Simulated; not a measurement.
# Ca2Mo2O8, r2SCAN: a self-consistent calculation at fixed positions

Program: an electronic-structure code (development build), plane waves with its own PAW datasets. The cell matches entry 9009632 of the Crystallography Open Database, at 1.004 times its volume per atom.

## Input

Lengths are in Å, energies in eV and positions fractional. Keys for the starting density, mixing and convergence are left out.

```yaml
crystal:
  lattice:
    - [-2.61492235, 2.61492235, 5.72108155]
    - [2.61492235, -2.61492235, 5.72108155]
    - [2.61492235, 2.61492235, -5.72108155]
  atoms:
    - { symbol: Ca, position: [0.875, 0.625, 0.25] }
    - { symbol: Ca, position: [0.125, 0.375, 0.75] }
    - { symbol: Mo, position: [0.375, 0.125, 0.25] }
    - { symbol: Mo, position: [0.625, 0.875, 0.75] }
    - { symbol: O, position: [0.2158, 0.3579, 0.1559] }
    - { symbol: O, position: [0.8579, 0.202, 0.1421] }
    - { symbol: O, position: [0.702, 0.0599, 0.3441] }
    - { symbol: O, position: [0.5599, 0.7158, 0.3579] }
    - { symbol: O, position: [0.7842, 0.6421, 0.8441] }
    - { symbol: O, position: [0.1421, 0.798, 0.8579] }
    - { symbol: O, position: [0.298, 0.9401, 0.6559] }
    - { symbol: O, position: [0.4401, 0.2842, 0.6421] }
kpoints:
  mp_grid: { grid: [4, 4, 5], shift: [0.5, 0.5, 0.0] }
magnetization:
  spin_polarized: false
scf:
  occupations: { method: gaussian, width: 0.1742 }
  lower_state_search: "off"
hamiltonian:
  pseudopotentials: { kind: paw }
  xc: r2scan
basis:
  ecutwfc: 500
```

## Result

- Free energy: -18139.4613 eV per cell, -1511.6218 eV per atom (its zero depends on the PAW datasets)
- Energy extrapolated to zero smearing: -18139.4613 eV per cell
- Valence electrons: 96
- k-points at the start of the run: 40
- Spin: not polarised

Electrons near each atom are the smooth valence density's integral over a sphere (radii in Å: Ca 1.40, Mo 1.40, O 0.95). The spheres may overlap, only waves up to 11 Å⁻¹ are summed, and the values aren't ionic charges.

| Atom | Electrons |
|---|---|
| Ca 1 | 8.43 |
| Ca 2 | 8.43 |
| Mo 3 | 14.32 |
| Mo 4 | 14.32 |
| O 5 | 5.79 |
| O 6 | 5.79 |
| O 7 | 5.79 |
| O 8 | 5.79 |
| O 9 | 5.79 |
| O 10 | 5.79 |
| O 11 | 5.79 |
| O 12 | 5.79 |

Long-wave Fourier components of the smooth valence density, as its integral over the cell times exp(-iG·r), in electrons:

| h k l | d, Å | Re | Im |
|---|---|---|---|
| 0 1 0 | 4.756 | 8.33 | 0.00 |
| 0 1 -1 | 4.756 | 8.33 | 0.00 |
| 1 0 0 | 4.756 | -8.33 | 0.00 |
| 1 0 -1 | 4.756 | 8.33 | 0.00 |
| 0 2 -1 | 3.106 | 27.4 | 0.00 |
| 1 1 0 | 3.106 | -27.4 | 0.00 |
| 1 1 -2 | 3.106 | 27.4 | 0.00 |
| 2 0 -1 | 3.106 | -27.4 | 0.00 |
| 1 2 -2 | 3.082 | 9.80 | 0.00 |
| 1 2 -1 | 3.082 | -9.80 | 0.00 |
| 2 1 -1 | 3.082 | -9.80 | 0.00 |
| 2 1 -2 | 3.082 | -9.80 | 0.00 |
| 2 2 -2 | 2.861 | -7.21 | 0.00 |
| 1 -1 1 | 2.615 | -1.78 | 0.00 |

This state isn't known to be the ground state.
